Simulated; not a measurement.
# Se8Nb4Na4, PBE: a self-consistent calculation at fixed positions

Program: an electronic-structure code (development build), plane waves with its own PAW datasets. The cell is strained, with displaced atoms. It was generated, and needn't be a real material.

## Input

Lengths are in Å, energies in eV and positions fractional. Keys for the starting density, mixing and convergence are left out.

```yaml
crystal:
  lattice:
    - [5.167066, 3.013646, 0.036861]
    - [-1.746482, 3.055436, 0.007593]
    - [0.06469, 0.076109, 15.486324]
  atoms:
    - { symbol: Se, position: [0.167832, 0.497619, 0.139594] }
    - { symbol: Se, position: [0.671691, 0.965825, 0.138842] }
    - { symbol: Se, position: [0.346101, 0.982028, 0.647133] }
    - { symbol: Se, position: [0.828416, 0.444317, 0.640245] }
    - { symbol: Se, position: [0.16686, 0.485072, 0.373302] }
    - { symbol: Se, position: [0.622338, 0.969564, 0.353324] }
    - { symbol: Se, position: [0.360828, 0.988635, 0.858427] }
    - { symbol: Se, position: [0.86248, 0.535591, 0.849587] }
    - { symbol: Nb, position: [0.986277, 0.95444, 0.251261] }
    - { symbol: Nb, position: [0.509262, 0.477603, 0.243083] }
    - { symbol: Nb, position: [0.996653, 0.039722, 0.740292] }
    - { symbol: Nb, position: [0.474782, 0.428061, 0.751636] }
    - { symbol: Na, position: [0.011205, 0.999522, 0.002331] }
    - { symbol: Na, position: [0.486102, 0.453841, 0.996629] }
    - { symbol: Na, position: [0.010638, 0.008149, 0.492426] }
    - { symbol: Na, position: [0.476316, 0.495859, 0.512569] }
kpoints:
  mp_grid: { grid: [3, 5, 2], shift: [0.0, 0.0, 0.0] }
magnetization:
  spin_polarized: false
scf:
  occupations: { method: fermi_dirac }
  lower_state_search: "off"
hamiltonian:
  pseudopotentials: { kind: paw }
  xc: pbe
basis:
  ecutwfc: 420
```

## Result

- Free energy: -67920.8354 eV per cell, -4245.0522 eV per atom (its zero depends on the PAW datasets)
- Energy extrapolated to zero smearing: -67920.8066 eV per cell
- Valence electrons: 216
- k-points at the start of the run: 16
- Spin: not polarised

Electrons near each atom are the smooth valence density's integral over a sphere (radii in Å: Se 1.40, Nb 1.40, Na 1.40). The spheres may overlap, only waves up to 11 Å⁻¹ are summed, and the values aren't ionic charges.

| Atom | Electrons |
|---|---|
| Se 1 | 15.18 |
| Se 2 | 15.27 |
| Se 3 | 15.38 |
| Se 4 | 15.30 |
| Se 5 | 15.11 |
| Se 6 | 15.24 |
| Se 7 | 15.29 |
| Se 8 | 15.17 |
| Nb 9 | 11.22 |
| Nb 10 | 11.43 |
| Nb 11 | 11.52 |
| Nb 12 | 11.55 |
| Na 13 | 8.28 |
| Na 14 | 8.29 |
| Na 15 | 8.37 |
| Na 16 | 8.32 |

Long-wave Fourier components of the smooth valence density, as its integral over the cell times exp(-iG·r), in electrons:

| h k l | d, Å | Re | Im |
|---|---|---|---|
| 0 0 1 | 15.485 | -0.86 | 2.07 |
| 0 0 2 | 7.743 | -37.5 | -2.69 |
| 1 0 0 | 5.981 | -3.87 | -4.50 |
| 1 0 1 | 5.602 | 1.85 | 2.56 |
| 1 0 -1 | 5.557 | -1.34 | 1.00 |
| 0 0 3 | 5.162 | -0.83 | -5.29 |
| 1 0 2 | 4.761 | 6.57 | -6.37 |
| 1 0 -2 | 4.706 | -1.79 | -4.52 |
| 1 0 3 | 3.932 | -9.56 | -5.36 |
| 1 0 -3 | 3.884 | 3.21 | 5.56 |
| 0 0 4 | 3.871 | -28.5 | 2.77 |
| 0 1 0 | 3.519 | 1.04 | -2.62 |
| 0 1 1 | 3.435 | 9.70 | 3.04 |
| 0 1 -1 | 3.429 | -7.43 | 3.66 |

This state isn't known to be the ground state.
